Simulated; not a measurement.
# F6PdZnBa2Te2, a composed functional: a self-consistent calculation at fixed positions

Program: an electronic-structure code (development build), plane waves with its own PAW datasets. The cell is a stack of two films. It was generated, and needn't be a real material.

## Input

Lengths are in Å, energies in eV and positions fractional. Keys for the starting density, mixing and convergence are left out.

```yaml
crystal:
  lattice:
    - [4.962382, -0.000174, 0.002599]
    - [2.481339, -4.296735, 0.00145]
    - [0.006962, -0.000464, 13.295971]
  atoms:
    - { symbol: F, position: [0.596714, 0.795129, 0.03272] }
    - { symbol: F, position: [0.259151, 0.407179, 0.046704] }
    - { symbol: F, position: [0.945063, 0.119457, 0.041081] }
    - { symbol: F, position: [0.208792, 0.136962, 0.213955] }
    - { symbol: F, position: [0.6081, 0.492018, 0.210194] }
    - { symbol: F, position: [0.884528, 0.765127, 0.207445] }
    - { symbol: Pd, position: [0.936228, 0.458286, 0.146654] }
    - { symbol: Zn, position: [0.295018, 0.787084, 0.310999] }
    - { symbol: Ba, position: [0.20433, 0.449705, 0.442916] }
    - { symbol: Ba, position: [0.503965, 0.802176, 0.747195] }
    - { symbol: Te, position: [0.867093, 0.047227, 0.587045] }
    - { symbol: Te, position: [0.1542, 0.441815, 0.885211] }
kpoints:
  mp_grid: { grid: [4, 4, 2], shift: [0.0, 0.0, 0.0] }
magnetization:
  spin_polarized: false
scf:
  occupations: { method: gaussian, width: 0.206 }
  lower_state_search: "off"
hamiltonian:
  pseudopotentials: { kind: paw }
  xc: { exchange: r2scan, correlation: pbe }
basis:
  ecutwfc: 500
```

## Result

- Free energy: -41081.0158 eV per cell, -3423.4180 eV per atom (its zero depends on the PAW datasets)
- Energy extrapolated to zero smearing: -41081.0147 eV per cell
- Valence electrons: 124
- k-points at the start of the run: 20
- Spin: not polarised

Electrons near each atom are the smooth valence density's integral over a sphere (radii in Å: F 0.96, Pd 1.40, Zn 1.40, Ba 1.40, Te 1.40). The spheres may overlap, only waves up to 11 Å⁻¹ are summed, and the values aren't ionic charges.

| Atom | Electrons |
|---|---|
| F 1 | 6.59 |
| F 2 | 6.67 |
| F 3 | 6.62 |
| F 4 | 6.88 |
| F 5 | 6.85 |
| F 6 | 6.98 |
| Pd 7 | 19.14 |
| Zn 8 | 11.34 |
| Ba 9 | 7.42 |
| Ba 10 | 7.36 |
| Te 11 | 14.22 |
| Te 12 | 13.93 |

Long-wave Fourier components of the smooth valence density, as its integral over the cell times exp(-iG·r), in electrons:

| h k l | d, Å | Re | Im |
|---|---|---|---|
| 0 0 1 | 13.296 | 21.1 | -25.8 |
| 0 0 2 | 6.648 | -5.43 | -21.1 |
| 0 0 3 | 4.432 | -11.6 | 11.2 |
| 1 1 0 | 4.298 | -10.9 | -6.02 |
| 1 0 0 | 4.297 | 22.7 | -8.34 |
| 0 1 0 | 4.297 | -14.2 | 1.29 |
| 1 1 1 | 4.090 | -41.0 | -7.93 |
| 1 0 1 | 4.090 | 2.85 | -9.10 |
| 0 1 1 | 4.089 | -16.0 | 6.58 |
| 0 1 -1 | 4.088 | -26.3 | -17.5 |
| 1 1 -1 | 4.088 | -9.56 | -10.8 |
| 1 0 -1 | 4.088 | 9.29 | 3.84 |
| 1 1 2 | 3.611 | -9.37 | 16.1 |
| 1 0 2 | 3.610 | 37.7 | -11.2 |

This state isn't known to be the ground state.
